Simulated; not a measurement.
# F12Ti2Ag2Zn, a composed functional: a self-consistent calculation at fixed positions

Program: an electronic-structure code (development build), plane waves with its own PAW datasets. The cell is a crystal's, with a point defect. It was generated, and needn't be a real material.

## Input

Lengths are in Å, energies in eV and positions fractional. Keys for the starting density, mixing and convergence are left out.

```yaml
crystal:
  lattice:
    - [8.172023, 4.652968, 0.028555]
    - [-2.665021, 4.838401, -0.049127]
    - [-0.041968, -3.197265, 5.01446]
  atoms:
    - { symbol: F, position: [0.275646, 0.173309, 0.7201] }
    - { symbol: F, position: [0.789708, 0.660609, 0.735481] }
    - { symbol: F, position: [0.212873, 0.357986, 0.269906] }
    - { symbol: F, position: [0.714963, 0.875312, 0.285458] }
    - { symbol: Ti, position: [0.24606, 0.772361, 0.493871] }
    - { symbol: Ti, position: [0.75829, 0.276009, 0.518069] }
    - { symbol: F, position: [0.136541, 0.729047, 0.739964] }
    - { symbol: F, position: [0.626683, 0.223713, 0.704844] }
    - { symbol: F, position: [0.374543, 0.754398, 0.272239] }
    - { symbol: F, position: [0.862177, 0.256082, 0.26087] }
    - { symbol: F, position: [0.449951, 0.700159, 0.752922] }
    - { symbol: F, position: [0.922722, 0.218887, 0.745333] }
    - { symbol: F, position: [0.071929, 0.824587, 0.28843] }
    - { symbol: F, position: [0.572842, 0.324998, 0.297964] }
    - { symbol: Ag, position: [0.99663, 0.002274, 0.016001] }
    - { symbol: Ag, position: [0.51042, 0.51234, 0.032001] }
    - { symbol: Zn, position: [0.854265, 0.613962, 0.1123] }
kpoints:
  mp_grid: { grid: [2, 4, 4], shift: [0.5, 0.0, 0.5] }
magnetization:
  spin_polarized: false
scf:
  occupations: { method: fermi_dirac }
  lower_state_search: "off"
hamiltonian:
  pseudopotentials: { kind: paw }
  xc:
    exchange: { pbe: { weight: 1.0, kappa: 1.029, mu: 0.1163 } }
    correlation: pbe
basis:
  ecutwfc: 420
```

## Result

- Free energy: -32813.4510 eV per cell, -1930.2030 eV per atom (its zero depends on the PAW datasets)
- Energy extrapolated to zero smearing: -32813.4164 eV per cell
- Valence electrons: 158
- k-points at the start of the run: 16
- Spin: not polarised

Electrons near each atom are the smooth valence density's integral over a sphere (radii in Å: F 0.96, Ti 1.40, Ag 1.40, Zn 1.40). The spheres may overlap, only waves up to 11 Å⁻¹ are summed, and the values aren't ionic charges.

| Atom | Electrons |
|---|---|
| F 1 | 6.63 |
| F 2 | 6.69 |
| F 3 | 6.63 |
| F 4 | 6.70 |
| Ti 5 | 11.24 |
| Ti 6 | 11.81 |
| F 7 | 6.63 |
| F 8 | 6.63 |
| F 9 | 6.66 |
| F 10 | 6.68 |
| F 11 | 6.60 |
| F 12 | 6.67 |
| F 13 | 6.73 |
| F 14 | 6.64 |
| Ag 15 | 17.94 |
| Ag 16 | 17.86 |
| Zn 17 | 10.86 |

Long-wave Fourier components of the smooth valence density, as its integral over the cell times exp(-iG·r), in electrons:

| h k l | d, Å | Re | Im |
|---|---|---|---|
| 1 0 0 | 8.973 | 7.04 | 11.3 |
| 1 0 -1 | 5.052 | 2.11 | 8.73 |
| 0 0 1 | 4.995 | 9.62 | -10.1 |
| 0 1 -1 | 4.850 | -11.3 | 2.92 |
| 0 1 0 | 4.817 | -8.21 | 6.60 |
| 1 1 -1 | 4.573 | -3.14 | -1.98 |
| 1 -1 0 | 4.504 | 8.89 | -8.47 |
| 2 0 0 | 4.487 | 1.96 | 6.86 |
| 1 1 0 | 4.025 | 48.3 | -5.93 |
| 1 -1 1 | 4.015 | 49.4 | -7.29 |
| 2 0 -1 | 3.981 | 44.1 | 11.3 |
| 1 0 1 | 3.897 | 8.96 | 4.01 |
| 2 1 -1 | 3.582 | 3.02 | -7.50 |
| 2 -1 0 | 3.528 | 5.18 | -7.15 |

This state isn't known to be the ground state.
